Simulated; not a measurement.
# Ca2Al4, a composed functional: a self-consistent calculation at fixed positions

Program: an electronic-structure code (development build), plane waves with its own PAW datasets. The cell is disordered. It was generated, and needn't be a real material.

## Input

Lengths are in Å, energies in eV and positions fractional. Keys for the starting density, mixing and convergence are left out.

```yaml
crystal:
  lattice:
    - [4.299279, 0.079193, -0.619153]
    - [-0.102594, 5.322943, -1.711579]
    - [-0.54737, 0.150094, 6.143258]
  atoms:
    - { symbol: Ca, position: [0.481997, 0.244357, 0.125599] }
    - { symbol: Ca, position: [0.692959, 0.593266, 0.726506] }
    - { symbol: Al, position: [0.316658, 0.087317, 0.516529] }
    - { symbol: Al, position: [0.551915, 0.765958, 0.202016] }
    - { symbol: Al, position: [0.897259, 0.097861, 0.763284] }
    - { symbol: Al, position: [0.098649, 0.621718, 0.38901] }
kpoints:
  mp_grid: { grid: [4, 4, 3], shift: [0.5, 0.5, 0.0] }
magnetization:
  spin_polarized: false
scf:
  occupations: { method: gaussian, width: 0.0112 }
  lower_state_search: "off"
hamiltonian:
  pseudopotentials: { kind: paw }
  xc: { exchange: { rpbe: 0.72, slater: 0.28 }, correlation: lyp }
basis:
  ecutwfc: 420
```

## Result

- Free energy: -5723.5809 eV per cell, -953.9302 eV per atom (its zero depends on the PAW datasets)
- Energy extrapolated to zero smearing: -5723.5806 eV per cell
- Valence electrons: 32
- k-points at the start of the run: 24
- Spin: not polarised

Electrons near each atom are the smooth valence density's integral over a sphere (radii in Å: Ca 1.40, Al 1.40). The spheres may overlap, only waves up to 11 Å⁻¹ are summed, and the values aren't ionic charges.

| Atom | Electrons |
|---|---|
| Ca 1 | 8.60 |
| Ca 2 | 8.54 |
| Al 3 | 2.13 |
| Al 4 | 2.13 |
| Al 5 | 2.09 |
| Al 6 | 2.10 |

Long-wave Fourier components of the smooth valence density, as the integral over the cell of the density times exp(-iG·r), in electrons:

| h k l | d, Å | Re | Im |
|---|---|---|---|
| 0 0 1 | 5.769 | 1.85 | 1.28 |
| 0 1 0 | 5.367 | -4.40 | -2.47 |
| 0 1 -1 | 4.622 | 7.00 | -1.16 |
| 1 0 0 | 4.228 | -9.29 | 5.05 |
| 1 0 -1 | 3.851 | 2.62 | -3.51 |
| 0 1 1 | 3.477 | -5.25 | -8.86 |
| 1 1 -1 | 3.406 | -9.80 | 4.37 |
| 1 -1 0 | 3.359 | 5.17 | -9.07 |
| 1 1 0 | 3.285 | -2.59 | -0.26 |
| 1 0 1 | 3.092 | -10.1 | 2.45 |
| 1 -1 -1 | 2.910 | 0.70 | -7.08 |
| 0 1 -2 | 2.899 | 8.89 | -3.84 |
| 1 -1 1 | 2.895 | -0.76 | 1.66 |
| 0 0 2 | 2.884 | -5.51 | -6.83 |

This state isn't known to be the ground state.
